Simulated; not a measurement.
# Ca2Pb6, a composed functional: a self-consistent calculation at fixed positions

Program: an electronic-structure code (development build), plane waves with its own PAW datasets. The cell is strained, with displaced atoms. It was generated, and needn't be a real material.

## Input

Lengths are in Å, energies in eV and positions fractional. Keys for the starting density, mixing and convergence are left out.

```yaml
crystal:
  lattice:
    - [9.696583, -0.00148, -0.013815]
    - [-0.00074, 4.944312, -0.012188]
    - [-0.006908, -0.012188, 4.904796]
  atoms:
    - { symbol: Ca, position: [0.01473, 0.960323, 0.918937] }
    - { symbol: Ca, position: [0.4795, 0.959229, 0.937568] }
    - { symbol: Pb, position: [0.028507, 0.532085, 0.461879] }
    - { symbol: Pb, position: [0.507334, 0.481308, 0.606698] }
    - { symbol: Pb, position: [0.297312, 0.047269, 0.455633] }
    - { symbol: Pb, position: [0.78089, 0.04159, 0.538516] }
    - { symbol: Pb, position: [0.248144, 0.459681, 0.982822] }
    - { symbol: Pb, position: [0.722236, 0.485322, 0.925325] }
kpoints:
  mp_grid: { grid: [2, 4, 4], shift: [0.5, 0.5, 0.5] }
magnetization:
  spin_polarized: false
scf:
  occupations: { method: fermi_dirac }
  lower_state_search: "off"
hamiltonian:
  pseudopotentials: { kind: paw }
  xc: { exchange: r2scan, correlation: pbe }
basis:
  ecutwfc: 500
```

## Result

- Free energy: -75157.9725 eV per cell, -9394.7466 eV per atom (its zero depends on the PAW datasets)
- Energy extrapolated to zero smearing: -75157.9400 eV per cell
- Valence electrons: 104
- k-points at the start of the run: 16
- Spin: not polarised

Electrons near each atom are the smooth valence density's integral over a sphere (radii in Å: Ca 1.40, Pb 1.40). The spheres may overlap, only waves up to 11 Å⁻¹ are summed, and the values aren't ionic charges.

| Atom | Electrons |
|---|---|
| Ca 1 | 8.41 |
| Ca 2 | 8.53 |
| Pb 3 | 12.02 |
| Pb 4 | 12.25 |
| Pb 5 | 12.10 |
| Pb 6 | 12.06 |
| Pb 7 | 12.10 |
| Pb 8 | 12.16 |

Long-wave Fourier components of the smooth valence density, as its integral over the cell times exp(-iG·r), in electrons:

| h k l | d, Å | Re | Im |
|---|---|---|---|
| 1 0 0 | 9.697 | -3.59 | -3.62 |
| 0 1 0 | 4.944 | -7.05 | -4.92 |
| 0 0 1 | 4.905 | -5.79 | 16.4 |
| 2 0 0 | 4.848 | -4.18 | 1.98 |
| 1 -1 0 | 4.405 | 2.06 | -3.65 |
| 1 1 0 | 4.404 | -0.06 | 3.60 |
| 1 0 -1 | 4.382 | 5.86 | 5.83 |
| 1 0 1 | 4.372 | -11.1 | -8.94 |
| 0 1 -1 | 3.491 | -6.47 | 6.71 |
| 0 1 1 | 3.474 | -6.30 | 0.55 |
| 2 -1 0 | 3.462 | -5.23 | 4.40 |
| 2 1 0 | 3.461 | -0.56 | 25.6 |
| 2 0 -1 | 3.453 | -6.57 | -10.8 |
| 2 0 1 | 3.443 | -3.39 | -2.28 |

This state isn't known to be the ground state.
